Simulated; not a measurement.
# AuYb, ωPBEh: a self-consistent calculation at fixed positions

Program: an electronic-structure code (development build), plane waves with its own PAW datasets. The cell is a known structure type with other elements put in, then strained and with its atoms displaced. It was generated, and needn't be a real material.

## Input

Lengths are in Å, energies in eV and positions fractional. Keys for the starting density, mixing and convergence are left out.

```yaml
crystal:
  lattice:
    - [3.416357, 0.000807, 0.02173]
    - [0.000807, 3.429799, 0.012548]
    - [0.02173, 0.012548, 3.433842]
  atoms:
    - { symbol: Au, position: [0.950268, 0.095583, 0.99276] }
    - { symbol: Yb, position: [0.542096, 0.486233, 0.534521] }
kpoints:
  mp_grid: { grid: [3, 3, 3], shift: [0, 0, 0] }
magnetization:
  spin_polarized: false
scf:
  occupations: { method: cold, width: 0.0155 }
hamiltonian:
  pseudopotentials: { kind: paw }
  xc: wpbeh
basis:
  ecutwfc: 420
```

## Result

The hybrid ran on the mesh above. Its free energy and density were then corrected to a 5×5×5 mesh, by adding the change that a PBE run showed between the two meshes.

- Free energy: -26926.0117 eV per cell, -13463.0058 eV per atom (its zero depends on the PAW datasets)
- Valence electrons: 43
- k-points at the start of the run: 14
- Spin: not polarised

Electrons near each atom are the smooth valence density's integral over a sphere (radii in Å: Au 1.40, Yb 1.40). The spheres may overlap, only waves up to 11 Å⁻¹ are summed, and the values aren't ionic charges.

| Atom | Electrons |
|---|---|
| Au 1 | 18.11 |
| Yb 2 | 22.44 |

Long-wave Fourier components of the smooth valence density, as the integral over the cell of the density times exp(-iG·r), in electrons:

| h k l | d, Å | Re | Im |
|---|---|---|---|
| 0 0 1 | 3.434 | -4.28 | 4.44 |
| 0 1 0 | 3.430 | -6.94 | -8.96 |
| 1 0 0 | 3.416 | -4.74 | 8.68 |
| 1 0 1 | 2.437 | 21.5 | -3.34 |
| 0 1 1 | 2.436 | 22.2 | -6.83 |
| 1 1 0 | 2.421 | 23.0 | -5.19 |
| 1 -1 0 | 2.420 | 19.1 | 2.48 |
| 0 1 -1 | 2.418 | 21.0 | -1.35 |
| 1 0 -1 | 2.406 | 23.1 | 1.76 |
| 1 1 1 | 1.992 | -4.30 | 2.94 |
| 1 -1 1 | 1.982 | -6.12 | 12.0 |
| 1 -1 -1 | 1.974 | -7.34 | 6.80 |
| 1 1 -1 | 1.966 | -5.37 | -2.68 |
| 0 0 2 | 1.717 | 14.2 | -3.66 |

This state isn't known to be the ground state.
